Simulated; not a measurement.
# Sn3Rh3Er2, PBE: a self-consistent calculation at fixed positions

Program: an electronic-structure code (development build), plane waves with its own PAW datasets. The cell is a crystal's, with a point defect. It was generated, and needn't be a real material.

## Input

Lengths are in Å, energies in eV and positions fractional. Keys for the starting density, mixing and convergence are left out.

```yaml
crystal:
  lattice:
    - [7.1927, -0.079141, 0.035176]
    - [-3.664888, 6.406674, -0.007848]
    - [0.017378, 0.005556, 3.623262]
  atoms:
    - { symbol: Sn, position: [0.24159, 0.968983, 0.63619] }
    - { symbol: Sn, position: [0.787135, 0.764851, 0.470334] }
    - { symbol: Sn, position: [0.994049, 0.234983, 0.50716] }
    - { symbol: Rh, position: [0.670494, 0.343434, 0.540025] }
    - { symbol: Rh, position: [0.322951, 0.710353, 0.502318] }
    - { symbol: Er, position: [0.573598, 0.007147, 0.056776] }
    - { symbol: Er, position: [0.38902, 0.395395, 0.053751] }
    - { symbol: Rh, position: [0.956732, 0.007081, 0.962502] }
kpoints:
  mp_grid: { grid: [3, 3, 5], shift: [0.0, 0.5, 0.5] }
magnetization:
  spin_polarized: false
scf:
  occupations: { method: fermi_dirac }
  lower_state_search: "off"
hamiltonian:
  pseudopotentials: { kind: paw }
  xc: pbe
basis:
  ecutwfc: 420
```

## Result

- Free energy: -61452.9069 eV per cell, -7681.6134 eV per atom (its zero depends on the PAW datasets)
- Energy extrapolated to zero smearing: -61452.3340 eV per cell
- Valence electrons: 137
- k-points at the start of the run: 23
- Spin: not polarised

Electrons near each atom are the smooth valence density's integral over a sphere (radii in Å: Sn 1.40, Rh 1.40, Er 1.40). The spheres may overlap, only waves up to 11 Å⁻¹ are summed, and the values aren't ionic charges.

| Atom | Electrons |
|---|---|
| Sn 1 | 12.69 |
| Sn 2 | 12.61 |
| Sn 3 | 12.71 |
| Rh 4 | 16.21 |
| Rh 5 | 16.41 |
| Er 6 | 20.35 |
| Er 7 | 20.11 |
| Rh 8 | 17.12 |

Long-wave Fourier components of the smooth valence density, as its integral over the cell times exp(-iG·r), in electrons:

| h k l | d, Å | Re | Im |
|---|---|---|---|
| 0 1 0 | 6.366 | 21.3 | -9.13 |
| 1 -1 0 | 6.321 | 8.33 | 8.31 |
| 1 0 0 | 6.204 | -16.4 | 0.11 |
| 1 -2 0 | 3.690 | -7.39 | 11.4 |
| 0 0 1 | 3.623 | -6.52 | 0.91 |
| 1 1 0 | 3.621 | 20.2 | 7.43 |
| 2 -1 0 | 3.596 | 26.4 | 7.54 |
| 0 2 0 | 3.183 | 6.85 | 20.5 |
| 2 -2 0 | 3.160 | 21.2 | -4.08 |
| 0 1 1 | 3.153 | 15.1 | -6.55 |
| 1 -1 1 | 3.153 | 26.8 | 8.65 |
| 0 1 -1 | 3.144 | 15.7 | -18.5 |
| 1 0 1 | 3.142 | -9.22 | 7.76 |
| 1 -1 -1 | 3.134 | 7.60 | 11.6 |

This state isn't known to be the ground state.
